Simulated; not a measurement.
# Pd6Ta2, PBE: a self-consistent calculation at fixed positions

Program: an electronic-structure code (development build), plane waves with its own PAW datasets. The cell is strained, with displaced atoms. It was generated, and needn't be a real material.

## Input

Lengths are in Å, energies in eV and positions fractional. Keys for the starting density, mixing and convergence are left out.

```yaml
crystal:
  lattice:
    - [-1.92132, 1.970147, 4.100932]
    - [3.938547, 0.014786, 0.039452]
    - [1.950893, 5.843195, -4.053846]
  atoms:
    - { symbol: Pd, position: [0.114619, 0.24283, 0.619483] }
    - { symbol: Pd, position: [0.63148, 0.263974, 0.125945] }
    - { symbol: Pd, position: [0.373313, 0.726625, 0.882325] }
    - { symbol: Pd, position: [0.861473, 0.741638, 0.375165] }
    - { symbol: Ta, position: [0.015156, 0.998073, 0.006072] }
    - { symbol: Ta, position: [0.503317, 0.997415, 0.497247] }
    - { symbol: Pd, position: [0.245897, 0.489771, 0.253482] }
    - { symbol: Pd, position: [0.758231, 0.502291, 0.744139] }
kpoints:
  mp_grid: { grid: [4, 5, 3], shift: [0.5, 0.0, 0.0] }
magnetization:
  spin_polarized: false
scf:
  occupations: { method: fermi_dirac }
  lower_state_search: "off"
hamiltonian:
  pseudopotentials: { kind: paw }
  xc: pbe
basis:
  ecutwfc: 420
```

## Result

- Free energy: -61705.3408 eV per cell, -7713.1676 eV per atom (its zero depends on the PAW datasets)
- Energy extrapolated to zero smearing: -61705.2921 eV per cell
- Valence electrons: 134
- k-points at the start of the run: 30
- Spin: not polarised

Electrons near each atom are the smooth valence density's integral over a sphere (radii in Å: Pd 1.40, Ta 1.40). The spheres may overlap, only waves up to 11 Å⁻¹ are summed, and the values aren't ionic charges.

| Atom | Electrons |
|---|---|
| Pd 1 | 17.43 |
| Pd 2 | 17.46 |
| Pd 3 | 17.41 |
| Pd 4 | 17.48 |
| Ta 5 | 11.02 |
| Ta 6 | 11.03 |
| Pd 7 | 17.50 |
| Pd 8 | 17.44 |

Long-wave Fourier components of the smooth valence density, as the integral over the cell of the density times exp(-iG·r), in electrons:

| h k l | d, Å | Re | Im |
|---|---|---|---|
| 0 0 1 | 7.024 | -0.93 | -1.64 |
| 1 0 0 | 4.510 | 1.37 | 1.15 |
| 1 0 -1 | 4.108 | -10.9 | -3.38 |
| 0 1 0 | 3.579 | -13.9 | -0.54 |
| 1 0 1 | 3.544 | -10.9 | -0.95 |
| 1 -1 -1 | 3.524 | -9.50 | 0.19 |
| 0 0 2 | 3.512 | -8.74 | -0.73 |
| 0 1 1 | 3.465 | -2.24 | 0.64 |
| 1 -1 0 | 3.420 | 1.83 | 0.68 |
| 1 0 -2 | 3.017 | -2.58 | 0.38 |
| 0 1 -1 | 2.970 | -0.48 | 0.63 |
| 1 -1 -2 | 2.935 | 2.84 | 0.44 |
| 0 1 2 | 2.784 | -9.93 | -0.52 |
| 1 -1 1 | 2.763 | -9.89 | -1.04 |

This state isn't known to be the ground state.
